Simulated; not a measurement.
# Ge4W2, PBEsol: a self-consistent calculation at fixed positions

Program: an electronic-structure code (development build), plane waves with its own PAW datasets. The cell is strained, with displaced atoms. It was generated, and needn't be a real material.

## Input

Lengths are in Å, energies in eV and positions fractional. Keys for the starting density, mixing and convergence are left out.

```yaml
crystal:
  lattice:
    - [-1.628448, 1.56061, 4.050622]
    - [3.27674, -0.052677, 0.029391]
    - [-0.105355, 6.838857, -0.28441]
  atoms:
    - { symbol: Ge, position: [0.651292, 0.339935, 0.832868] }
    - { symbol: Ge, position: [0.662358, 0.330315, 0.325924] }
    - { symbol: Ge, position: [0.320689, 0.653893, 0.677696] }
    - { symbol: Ge, position: [0.312881, 0.653452, 0.16949] }
    - { symbol: W, position: [0.984423, 0.010105, 0.005655] }
    - { symbol: W, position: [0.008061, 0.99208, 0.503851] }
kpoints:
  mp_grid: { grid: [4, 6, 3], shift: [0.5, 0.5, 0.0] }
magnetization:
  spin_polarized: false
scf:
  occupations: { method: fermi_dirac, width: 0.0151 }
  lower_state_search: "off"
hamiltonian:
  pseudopotentials: { kind: paw }
  xc: pbesol
basis:
  ecutwfc: 420
```

## Result

- Free energy: -37526.7432 eV per cell, -6254.4572 eV per atom (its zero depends on the PAW datasets)
- Energy extrapolated to zero smearing: -37526.7430 eV per cell
- Valence electrons: 84
- k-points at the start of the run: 36
- Spin: not polarised

Electrons near each atom are the smooth valence density's integral over a sphere (radii in Å: Ge 1.40, W 1.40). The spheres may overlap, only waves up to 11 Å⁻¹ are summed, and the values aren't ionic charges.

| Atom | Electrons |
|---|---|
| Ge 1 | 13.24 |
| Ge 2 | 13.24 |
| Ge 3 | 13.28 |
| Ge 4 | 13.29 |
| W 5 | 12.54 |
| W 6 | 12.47 |

Long-wave Fourier components of the smooth valence density, as its integral over the cell times exp(-iG·r), in electrons:

| h k l | d, Å | Re | Im |
|---|---|---|---|
| 0 0 1 | 6.496 | 1.06 | -0.10 |
| 1 0 0 | 4.125 | -2.08 | -1.35 |
| 1 0 1 | 4.116 | 0.11 | -0.06 |
| 0 0 2 | 3.248 | -6.45 | -0.55 |
| 1 0 -1 | 3.073 | -1.05 | 1.73 |
| 1 0 2 | 3.062 | -2.91 | -1.76 |
| 0 1 0 | 3.061 | -6.08 | -0.85 |
| 1 -1 0 | 3.028 | -3.84 | -0.40 |
| 1 -1 1 | 2.914 | -0.12 | 2.77 |
| 0 1 1 | 2.863 | -1.31 | -1.15 |
| 0 1 -1 | 2.683 | -0.02 | -0.08 |
| 1 -1 -1 | 2.601 | -0.03 | 0.21 |
| 1 -1 2 | 2.398 | 44.0 | 0.65 |
| 0 1 2 | 2.327 | 42.8 | -0.15 |

This state isn't known to be the ground state.
